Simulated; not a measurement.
# Eu2Cr2O8, PBE: a self-consistent calculation at fixed positions

Program: an electronic-structure code (development build), plane waves with its own PAW datasets. The cell is strained, with displaced atoms. It was generated, and needn't be a real material.

## Input

Lengths are in Å, energies in eV and positions fractional. Keys for the starting density, mixing and convergence are left out.

```yaml
crystal:
  lattice:
    - [-3.556102, 3.621749, 3.242549]
    - [3.582744, -3.593701, 3.240945]
    - [3.619481, 3.65708, -3.210544]
  atoms:
    - { symbol: Eu, position: [0.000665, 0.996593, 0.999509] }
    - { symbol: Eu, position: [0.744309, 0.251086, 0.507273] }
    - { symbol: Cr, position: [0.484428, 0.497093, 0.991107] }
    - { symbol: Cr, position: [0.24822, 0.747955, 0.492253] }
    - { symbol: O, position: [0.516689, 0.330785, 0.176665] }
    - { symbol: O, position: [0.088442, 0.405681, 0.316485] }
    - { symbol: O, position: [0.142438, 0.337128, 0.807168] }
    - { symbol: O, position: [0.080058, 0.759644, 0.666407] }
    - { symbol: O, position: [0.23949, 0.912809, 0.320139] }
    - { symbol: O, position: [0.665395, 0.481139, 0.821994] }
    - { symbol: O, position: [0.603961, 0.9229, 0.680944] }
    - { symbol: O, position: [0.680128, 0.860337, 0.19496] }
kpoints:
  mp_grid: { grid: [4, 4, 4], shift: [0.5, 0.0, 0.0] }
magnetization:
  spin_polarized: false
scf:
  occupations: { method: fermi_dirac }
  lower_state_search: "off"
hamiltonian:
  pseudopotentials: { kind: paw }
  xc: pbe
basis:
  ecutwfc: 420
```

## Result

- Free energy: -28825.2068 eV per cell, -2402.1006 eV per atom (its zero depends on the PAW datasets)
- Energy extrapolated to zero smearing: -28824.3658 eV per cell
- Valence electrons: 110
- k-points at the start of the run: 32
- Spin: not polarised

Electrons near each atom are the smooth valence density's integral over a sphere (radii in Å: Eu 1.40, Cr 1.40, O 0.95). The spheres may overlap, only waves up to 11 Å⁻¹ are summed, and the values aren't ionic charges.

| Atom | Electrons |
|---|---|
| Eu 1 | 14.69 |
| Eu 2 | 14.75 |
| Cr 3 | 15.73 |
| Cr 4 | 16.37 |
| O 5 | 5.66 |
| O 6 | 5.71 |
| O 7 | 5.71 |
| O 8 | 5.73 |
| O 9 | 5.75 |
| O 10 | 5.70 |
| O 11 | 5.66 |
| O 12 | 5.64 |

Long-wave Fourier components of the smooth valence density, as the integral over the cell of the density times exp(-iG·r), in electrons:

| h k l | d, Å | Re | Im |
|---|---|---|---|
| 0 0 1 | 5.164 | -0.99 | 0.47 |
| 1 -1 0 | 5.075 | -0.91 | 0.29 |
| 1 0 0 | 4.862 | -0.43 | -1.23 |
| 0 1 0 | 4.838 | -0.80 | 0.41 |
| 0 1 -1 | 4.820 | -2.46 | -0.35 |
| 1 0 -1 | 4.799 | 0.57 | 0.42 |
| 1 -1 1 | 3.639 | 49.1 | 0.93 |
| 1 -1 -1 | 3.601 | 49.3 | 0.08 |
| 1 1 -1 | 3.242 | 0.00 | -0.04 |
| 1 0 1 | 2.934 | -7.58 | 5.72 |
| 0 1 1 | 2.918 | -5.24 | -8.34 |
| 0 1 -2 | 2.907 | -4.45 | 8.18 |
| 1 0 -2 | 2.892 | -8.01 | -6.11 |
| 2 -1 0 | 2.892 | -5.73 | 6.21 |

This state isn't known to be the ground state. Spin polarisation was switched off, and a magnetic state may lie much lower.
